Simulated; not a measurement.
# Li4Ti4O8, PBE +U: a self-consistent calculation at fixed positions

Program: an electronic-structure code (development build), plane waves with its own PAW datasets. The cell is a known structure type with other elements put in, at an estimated volume. It was generated, and needn't be a real material.

## Input

Lengths are in Å, energies in eV and positions fractional. Keys for the starting density, mixing and convergence are left out.

```yaml
crystal:
  lattice:
    - [4.56956848, 0.0, 0.0]
    - [0.0, 5.60408092, 0.0]
    - [0.0, 0.0, 5.74129546]
  atoms:
    - { symbol: Li, position: [0.25, 0.125, 0.083] }
    - { symbol: Li, position: [0.25, 0.625, 0.083] }
    - { symbol: Li, position: [0.75, 0.375, 0.917] }
    - { symbol: Li, position: [0.75, 0.875, 0.917] }
    - { symbol: Ti, position: [0.25, 0.125, 0.631], spin: 1.0 }
    - { symbol: Ti, position: [0.25, 0.625, 0.631], spin: -1.0 }
    - { symbol: Ti, position: [0.75, 0.375, 0.369], spin: 1.0 }
    - { symbol: Ti, position: [0.75, 0.875, 0.369], spin: -1.0 }
    - { symbol: O, position: [0.75, 0.125, 0.141] }
    - { symbol: O, position: [0.75, 0.625, 0.141] }
    - { symbol: O, position: [0.25, 0.375, 0.859] }
    - { symbol: O, position: [0.25, 0.875, 0.859] }
    - { symbol: O, position: [0.75, 0.125, 0.612] }
    - { symbol: O, position: [0.75, 0.625, 0.612] }
    - { symbol: O, position: [0.25, 0.375, 0.388] }
    - { symbol: O, position: [0.25, 0.875, 0.388] }
kpoints:
  mp_grid: { grid: [4, 3, 3], shift: [0.5, 0.0, 0.5] }
magnetization:
  spin_polarized: true
scf:
  occupations: { method: methfessel_paxton, width: 0.0574 }
hamiltonian:
  pseudopotentials: { kind: paw }
  xc: pbe
  hubbard:
    projectors: all-electron-ortho-atomic
    sites: [{ species: Ti, l: d, u_eff: 2.75 }]
basis:
  ecutwfc: 420
```

## Result

- Free energy: -15367.6039 eV per cell, -960.4752 eV per atom (its zero depends on the PAW datasets)
- Energy extrapolated to zero smearing: -15367.6039 eV per cell
- Valence electrons: 108
- k-points at the start of the run: 18 (the crystal's symmetry wasn't imposed)
- Spin: collinear
- Total spin moment of the cell: about 0.0 μB

Electrons near each atom are the smooth valence density's integral over a sphere (radii in Å: Li 1.40, Ti 1.40, O 0.95). The spheres may overlap, only waves up to 11 Å⁻¹ are summed, and the values aren't ionic charges. The spin moments are the program's own, from other spheres that don't overlap.

| Atom | Electrons | Spin moment, μB |
|---|---|---|
| Li 1 | 3.60 | 0.00 |
| Li 2 | 3.60 | 0.00 |
| Li 3 | 3.60 | 0.00 |
| Li 4 | 3.60 | 0.00 |
| Ti 5 | 11.86 | 0.62 |
| Ti 6 | 11.86 | -0.62 |
| Ti 7 | 11.86 | 0.59 |
| Ti 8 | 11.86 | -0.59 |
| O 9 | 5.82 | -0.03 |
| O 10 | 5.82 | 0.03 |
| O 11 | 5.82 | 0.03 |
| O 12 | 5.82 | -0.03 |
| O 13 | 5.78 | 0.03 |
| O 14 | 5.78 | -0.03 |
| O 15 | 5.79 | -0.02 |
| O 16 | 5.79 | 0.02 |

Long-wave Fourier components of the smooth valence density, as its integral over the cell times exp(-iG·r), in electrons:

| h k l | d, Å | Re | Im |
|---|---|---|---|
| 0 0 1 | 5.741 | -21.6 | 0.00 |
| 1 0 1 | 3.575 | 22.5 | 0.00 |
| 1 0 -1 | 3.575 | -22.5 | 0.00 |
| 0 0 2 | 2.871 | 0.99 | -0.02 |
| 0 2 1 | 2.518 | 12.9 | -0.13 |
| 0 2 -1 | 2.518 | -12.9 | 0.12 |
| 1 0 2 | 2.431 | 0.39 | 0.00 |
| 1 0 -2 | 2.431 | -0.39 | 0.00 |
| 1 2 0 | 2.389 | -0.29 | -0.02 |
| 1 -2 0 | 2.389 | 0.29 | -0.02 |
| 2 0 0 | 2.285 | -58.2 | 0.00 |
| 1 2 1 | 2.205 | 7.63 | 0.11 |
| 1 2 -1 | 2.205 | 7.63 | 0.11 |
| 1 -2 1 | 2.205 | -7.63 | 0.11 |

This state isn't known to be the ground state.
